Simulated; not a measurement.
# Nd4Co4Si2C2B, r2SCAN: a self-consistent calculation at fixed positions

Program: an electronic-structure code (development build), plane waves with its own PAW datasets. The cell is a crystal's, with a point defect. It was generated, and needn't be a real material.

## Input

Lengths are in Å, energies in eV and positions fractional. Keys for the starting density, mixing and convergence are left out.

```yaml
crystal:
  lattice:
    - [1.966471, 3.061861, 4.417868]
    - [7.961633, -0.004706, -0.03956]
    - [2.01074, 3.04059, -4.423088]
  atoms:
    - { symbol: Nd, position: [0.320507, 0.261691, 0.68641] }
    - { symbol: Nd, position: [0.302178, 0.744656, 0.668437] }
    - { symbol: Nd, position: [0.679543, 0.229547, 0.342103] }
    - { symbol: Nd, position: [0.648374, 0.75313, 0.288878] }
    - { symbol: Co, position: [0.778139, 0.374018, 0.766374] }
    - { symbol: Co, position: [0.795885, 0.84402, 0.798009] }
    - { symbol: Co, position: [0.224608, 0.149017, 0.199001] }
    - { symbol: Co, position: [0.200341, 0.690203, 0.139315] }
    - { symbol: Si, position: [0.036575, 0.984928, 0.033528] }
    - { symbol: Si, position: [0.982958, 0.528967, 0.962538] }
    - { symbol: C, position: [0.509458, 0.012783, 0.487268] }
    - { symbol: C, position: [0.506955, 0.476451, 0.510076] }
    - { symbol: B, position: [0.983217, 0.421152, 0.279591] }
kpoints:
  mp_grid: { grid: [4, 3, 4], shift: [0.0, 0.5, 0.0] }
magnetization:
  spin_polarized: false
scf:
  occupations: { method: fermi_dirac, width: 0.1493 }
  lower_state_search: standard
hamiltonian:
  pseudopotentials: { kind: paw }
  xc: r2scan
basis:
  ecutwfc: 500
```

## Result

- Free energy: -51835.5855 eV per cell, -3987.3527 eV per atom (its zero depends on the PAW datasets)
- Energy extrapolated to zero smearing: -51834.2616 eV per cell
- Valence electrons: 143
- k-points at the start of the run: 26
- Spin: not polarised

Electrons near each atom are the smooth valence density's integral over a sphere (radii in Å: Nd 1.40, Co 1.39, Si 1.40, C 1.06, B 1.15). The spheres may overlap, only waves up to 11 Å⁻¹ are summed, and the values aren't ionic charges.

| Atom | Electrons |
|---|---|
| Nd 1 | 11.73 |
| Nd 2 | 11.57 |
| Nd 3 | 11.68 |
| Nd 4 | 11.58 |
| Co 5 | 17.44 |
| Co 6 | 17.38 |
| Co 7 | 17.34 |
| Co 8 | 17.26 |
| Si 9 | 3.84 |
| Si 10 | 4.25 |
| C 11 | 4.08 |
| C 12 | 4.14 |
| B 13 | 3.07 |

Long-wave Fourier components of the smooth valence density, as its integral over the cell times exp(-iG·r), in electrons:

| h k l | d, Å | Re | Im |
|---|---|---|---|
| 0 1 0 | 6.672 | -0.52 | 2.79 |
| 0 1 1 | 5.337 | -0.40 | 3.01 |
| 1 1 0 | 5.308 | -0.65 | -0.92 |
| 1 0 0 | 5.035 | -3.53 | -1.14 |
| 0 0 1 | 5.012 | 1.25 | 1.02 |
| 1 0 -1 | 4.420 | 44.3 | -8.70 |
| 1 -1 -1 | 3.704 | -0.56 | -4.04 |
| 1 1 -1 | 3.667 | 4.49 | -0.32 |
| 0 2 1 | 3.643 | -44.5 | 0.20 |
| 1 1 1 | 3.622 | -6.08 | 4.84 |
| 1 2 0 | 3.616 | -37.9 | 12.4 |
| 1 -1 0 | 3.365 | -2.66 | -7.60 |
| 0 1 -1 | 3.344 | 2.01 | 17.0 |
| 0 2 0 | 3.336 | -39.4 | 4.44 |

This state isn't known to be the ground state.
